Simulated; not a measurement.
# La2Zn4, a composed functional: a self-consistent calculation at fixed positions

Program: an electronic-structure code (development build), plane waves with its own PAW datasets. The cell is disordered. It was generated, and needn't be a real material.

## Input

Lengths are in Å, energies in eV and positions fractional. Keys for the starting density, mixing and convergence are left out.

```yaml
crystal:
  lattice:
    - [5.821714, -0.165357, 1.082963]
    - [-0.55744, 5.506141, 0.520706]
    - [0.644781, -0.499556, 5.204597]
  atoms:
    - { symbol: La, position: [0.076818, 0.752316, 0.332809] }
    - { symbol: La, position: [0.673716, 0.839252, 0.957289] }
    - { symbol: Zn, position: [0.250893, 0.229542, 0.984092] }
    - { symbol: Zn, position: [0.040321, 0.252653, 0.616866] }
    - { symbol: Zn, position: [0.772549, 0.345162, 0.151214] }
    - { symbol: Zn, position: [0.484619, 0.575346, 0.52235] }
kpoints:
  mp_grid: { grid: [3, 3, 4], shift: [0.0, 0.5, 0.5] }
magnetization:
  spin_polarized: false
scf:
  occupations: { method: methfessel_paxton, width: 0.0117 }
  lower_state_search: "off"
hamiltonian:
  pseudopotentials: { kind: paw }
  xc: { exchange: r2scan, correlation: pbesol }
basis:
  ecutwfc: 500
```

## Result

- Free energy: -25870.7254 eV per cell, -4311.7876 eV per atom (its zero depends on the PAW datasets)
- Energy extrapolated to zero smearing: -25870.7254 eV per cell
- Valence electrons: 70
- k-points at the start of the run: 18
- Spin: not polarised

Electrons near each atom are the smooth valence density's integral over a sphere (radii in Å: La 1.40, Zn 1.40). The spheres may overlap, only waves up to 11 Å⁻¹ are summed, and the values aren't ionic charges.

| Atom | Electrons |
|---|---|
| La 1 | 8.26 |
| La 2 | 8.24 |
| Zn 3 | 11.05 |
| Zn 4 | 11.13 |
| Zn 5 | 11.16 |
| Zn 6 | 11.16 |

Long-wave Fourier components of the smooth valence density, as its integral over the cell times exp(-iG·r), in electrons:

| h k l | d, Å | Re | Im |
|---|---|---|---|
| 1 0 0 | 5.610 | 4.42 | -0.47 |
| 0 1 0 | 5.524 | -10.0 | -10.8 |
| 0 0 1 | 5.019 | 1.66 | -3.36 |
| 1 0 1 | 4.477 | 4.39 | 3.86 |
| 1 -1 0 | 4.173 | 11.9 | 9.01 |
| 0 1 1 | 3.753 | 13.1 | -5.51 |
| 1 1 0 | 3.736 | 1.06 | -15.0 |
| 0 1 -1 | 3.677 | 5.39 | -13.3 |
| 1 -1 1 | 3.603 | -16.5 | 4.20 |
| 1 1 1 | 3.366 | -12.2 | -6.43 |
| 1 0 -1 | 3.278 | -7.70 | 4.15 |
| 1 -1 -1 | 2.921 | 10.8 | -20.1 |
| 2 0 1 | 2.844 | -26.4 | 10.6 |
| 2 0 0 | 2.805 | -0.97 | -5.73 |

This state isn't known to be the ground state.
